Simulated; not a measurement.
# N2Ge2Au2, PBE: a self-consistent calculation at fixed positions

Program: an electronic-structure code (development build), plane waves with its own PAW datasets. The cell is a known structure type with other elements put in, at an estimated volume. It was generated, and needn't be a real material.

## Input

Lengths are in Å, energies in eV and positions fractional. Keys for the starting density, mixing and convergence are left out.

```yaml
crystal:
  lattice:
    - [1.984983, 3.43809, 0.0]
    - [-1.984983, 3.43809, 0.0]
    - [0.0, 0.0, 6.30834]
  atoms:
    - { symbol: "N", position: [0.0, 0.0, 0.0012] }
    - { symbol: "N", position: [0.0, 0.0, 0.5012] }
    - { symbol: Ge, position: [0.3333, 0.3334, 0.298] }
    - { symbol: Ge, position: [0.6666, 0.6667, 0.798] }
    - { symbol: Au, position: [0.3333, 0.3334, 0.7] }
    - { symbol: Au, position: [0.6666, 0.6667, 0.2] }
kpoints:
  mp_grid: { grid: [5, 5, 3], shift: [0.0, 0.0, 0.5] }
magnetization:
  spin_polarized: false
scf:
  occupations: { method: fermi_dirac }
  lower_state_search: "off"
hamiltonian:
  pseudopotentials: { kind: paw }
  xc: pbe
basis:
  ecutwfc: 420
```

## Result

- Free energy: -35647.8593 eV per cell, -5941.3099 eV per atom (its zero depends on the PAW datasets)
- Energy extrapolated to zero smearing: -35647.8155 eV per cell
- Valence electrons: 76
- k-points at the start of the run: 24
- Spin: not polarised

Electrons near each atom are the smooth valence density's integral over a sphere (radii in Å: N 1.02, Ge 1.40, Au 1.40). The spheres may overlap, only waves up to 11 Å⁻¹ are summed, and the values aren't ionic charges.

| Atom | Electrons |
|---|---|
| N 1 | 4.37 |
| N 2 | 4.37 |
| Ge 3 | 13.20 |
| Ge 4 | 13.20 |
| Au 5 | 18.12 |
| Au 6 | 18.12 |

Long-wave Fourier components of the smooth valence density, as its integral over the cell times exp(-iG·r), in electrons:

| h k l | d, Å | Re | Im |
|---|---|---|---|
| 0 1 0 | 3.438 | -15.9 | 0.01 |
| 1 0 0 | 3.438 | -15.9 | -0.01 |
| 1 1 0 | 3.438 | -15.8 | 0.00 |
| 0 0 2 | 3.154 | -29.2 | -3.15 |
| 0 1 1 | 3.019 | 3.39 | 11.2 |
| 0 1 -1 | 3.019 | -3.38 | 11.2 |
| 1 0 1 | 3.019 | 3.38 | 11.2 |
| 1 0 -1 | 3.019 | -3.39 | 11.2 |
| 1 1 1 | 3.019 | -3.39 | -11.2 |
| 1 1 -1 | 3.019 | 3.39 | -11.2 |
| 0 1 2 | 2.324 | 18.8 | 0.50 |
| 0 1 -2 | 2.324 | 18.8 | -0.51 |
| 1 0 2 | 2.324 | 18.8 | 0.51 |
| 1 0 -2 | 2.324 | 18.8 | -0.50 |

This state isn't known to be the ground state.
